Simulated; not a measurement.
# LuO6RuBa2, PBEsol +U: a self-consistent calculation at fixed positions

Program: an electronic-structure code (development build), plane waves with its own PAW datasets. The cell is strained, with displaced atoms. It was generated, and needn't be a real material.

## Input

Lengths are in Å, energies in eV and positions fractional. Keys for the starting density, mixing and convergence are left out.

```yaml
crystal:
  lattice:
    - [-0.001374, 4.050606, 4.055798]
    - [4.095759, 0.001247, 4.053177]
    - [4.127964, 4.08019, -0.030958]
  atoms:
    - { symbol: Lu, position: [0.986773, 0.007856, 0.995763] }
    - { symbol: O, position: [0.736301, 0.283262, 0.288911] }
    - { symbol: O, position: [0.279933, 0.740713, 0.214805] }
    - { symbol: O, position: [0.23992, 0.734758, 0.788228] }
    - { symbol: O, position: [0.728605, 0.263836, 0.738616] }
    - { symbol: O, position: [0.247111, 0.281853, 0.739483] }
    - { symbol: O, position: [0.751244, 0.715326, 0.295621] }
    - { symbol: Ru, position: [0.502964, 0.458313, 0.54957], spin: 2.0 }
    - { symbol: Ba, position: [0.269293, 0.240971, 0.259329] }
    - { symbol: Ba, position: [0.769005, 0.727913, 0.772836] }
kpoints:
  mp_grid: { grid: [4, 4, 4], shift: [0.5, 0.5, 0.0] }
magnetization:
  spin_polarized: true
scf:
  occupations: { method: methfessel_paxton, width: 0.0314 }
hamiltonian:
  pseudopotentials: { kind: paw }
  xc: pbesol
  hubbard:
    projectors: all-electron-ortho-atomic
    sites:
      - { species: Ru, l: d, u_eff: 3.08 }
      - { species: O, l: p, u_eff: 0.0 }
    v: [{ species: [Ru, O], l: [d, p], v: 1.14, r_cut: 2.027 }]
basis:
  ecutwfc: 420
```

## Result

- Free energy: -35524.2553 eV per cell, -3552.4255 eV per atom (its zero depends on the PAW datasets)
- Energy extrapolated to zero smearing: -35524.2553 eV per cell
- Valence electrons: 97
- k-points at the start of the run: 32
- Spin: collinear
- Total spin moment of the cell: about 3.0 μB

Electrons near each atom are the smooth valence density's integral over a sphere (radii in Å: Lu 1.40, O 0.95, Ru 1.40, Ba 1.40). The spheres may overlap, only waves up to 11 Å⁻¹ are summed, and the values aren't ionic charges. The spin moments are the program's own, from other spheres that don't overlap.

| Atom | Electrons | Spin moment, μB |
|---|---|---|
| Lu 1 | 23.59 | 0.02 |
| O 2 | 5.72 | 0.18 |
| O 3 | 5.64 | 0.05 |
| O 4 | 5.71 | 0.07 |
| O 5 | 5.91 | 0.18 |
| O 6 | 5.80 | 0.20 |
| O 7 | 5.66 | 0.07 |
| Ru 8 | 16.63 | 1.15 |
| Ba 9 | 7.41 | 0.01 |
| Ba 10 | 7.42 | 0.01 |

Long-wave Fourier components of the smooth valence density, as its integral over the cell times exp(-iG·r), in electrons:

| h k l | d, Å | Re | Im |
|---|---|---|---|
| 0 0 1 | 4.750 | 8.45 | 4.48 |
| 1 0 0 | 4.704 | 6.61 | 1.88 |
| 1 1 1 | 4.702 | 6.56 | 2.46 |
| 0 1 0 | 4.700 | 3.63 | -3.86 |
| 0 1 1 | 4.112 | 31.6 | 2.38 |
| 1 1 0 | 4.070 | 30.9 | 3.33 |
| 1 0 1 | 4.065 | 30.5 | -3.31 |
| 1 0 -1 | 2.905 | 23.5 | -1.80 |
| 1 1 2 | 2.902 | 23.8 | -3.41 |
| 0 1 -1 | 2.886 | 22.4 | 6.94 |
| 1 2 1 | 2.881 | 24.2 | 5.65 |
| 1 -1 0 | 2.880 | 23.0 | -2.72 |
| 2 1 1 | 2.866 | 23.0 | -1.03 |
| 0 1 2 | 2.487 | 9.39 | 2.91 |

This state isn't known to be the ground state.
